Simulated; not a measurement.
# NdO2Ni, PBE +U with spin-orbit coupling: a self-consistent calculation at fixed positions

Program: an electronic-structure code (development build), plane waves with its own PAW datasets. The cell matches entry 1533724 of the Crystallography Open Database, at 1.036 times its volume per atom.

## Input

Lengths are in Å, energies in eV and positions fractional. Keys for the starting density, mixing and convergence are left out.

```yaml
crystal:
  lattice:
    - [3.9676684, 0.0, 0.0]
    - [0.0, 3.9676684, 0.0]
    - [0.0, 0.0, 3.32022037]
  atoms:
    - { symbol: Nd, position: [0.5, 0.5, 0.5], spin: 3, spin_axis: [1.0, 0.0, 0.0] }
    - { symbol: O, position: [0.5, 0.0, 0.0] }
    - { symbol: O, position: [0.0, 0.5, 0.0] }
    - { symbol: Ni, position: [0.0, 0.0, 0.0], spin: 2, spin_axis: [1.0, 1.0e-05, 0.0] }
kpoints:
  mp_grid: { grid: [5, 5, 5], shift: [0.0, 0.0, 0.0] }
magnetization:
  noncollinear: true
  spin_orbit: true
scf:
  occupations: { method: fermi_dirac }
hamiltonian:
  pseudopotentials: { kind: paw_fr }
  xc: pbe
  hubbard:
    projectors: all-electron-ortho-atomic
    sites: [{ species: Nd, l: f, u_eff: 7.03 }]
basis:
  ecutwfc: 420
```

## Result

- Free energy: -14315.4157 eV per cell, -3578.8539 eV per atom (its zero depends on the PAW datasets)
- Energy extrapolated to zero smearing: -14315.3937 eV per cell
- Valence electrons: 44
- k-points at the start of the run: 39
- Spin: spinor wavefunctions
- Total spin moment of the cell: about (2.6, -0.9, 0.0) μB

Electrons near each atom are the smooth valence density's integral over a sphere (radii in Å: Nd 1.40, O 0.95, Ni 1.38). The spheres may overlap, only waves up to 11 Å⁻¹ are summed, and the values aren't ionic charges. The spin moments are the program's own, under a smooth weight round each atom that overlaps its neighbours', so an atom can show some of a neighbour's spin and they needn't add up to the total.

| Atom | Electrons | Spin moment (x, y, z), μB |
|---|---|---|
| Nd 1 | 11.37 | 2.56, -0.88, 0.00 |
| O 2 | 5.68 | 0.00, 0.00, 0.00 |
| O 3 | 5.68 | 0.00, 0.00, 0.00 |
| Ni 4 | 17.99 | -0.11, 0.04, 0.00 |

Eigenvalues of the Hubbard occupation matrices (spin and orbital together):

- Nd 1 4f: 0.01 0.01 0.01 0.01 0.01 0.01 0.01 0.01 0.01 0.02 0.03 0.99 0.99 0.99

Long-wave Fourier components of the smooth valence density, as its integral over the cell times exp(-iG·r), in electrons:

| h k l | d, Å | Re | Im |
|---|---|---|---|
| 0 1 0 | 3.968 | 6.53 | 0.00 |
| 1 0 0 | 3.968 | 6.53 | 0.00 |
| 0 0 1 | 3.320 | 16.3 | 0.00 |
| 1 1 0 | 2.806 | 10.6 | 0.00 |
| 1 -1 0 | 2.806 | 10.6 | 0.00 |
| 0 1 1 | 2.546 | 17.5 | 0.00 |
| 0 1 -1 | 2.546 | 17.5 | 0.00 |
| 1 0 1 | 2.546 | 17.5 | 0.00 |
| 1 0 -1 | 2.546 | 17.5 | 0.00 |
| 1 1 1 | 2.143 | 0.78 | 0.00 |
| 1 1 -1 | 2.143 | 0.78 | 0.00 |
| 1 -1 1 | 2.143 | 0.79 | 0.00 |
| 1 -1 -1 | 2.143 | 0.79 | 0.00 |
| 0 2 0 | 1.984 | 19.6 | 0.00 |

This state isn't known to be the ground state. An open f shell has many self-consistent states, and a run often ends in a higher one.
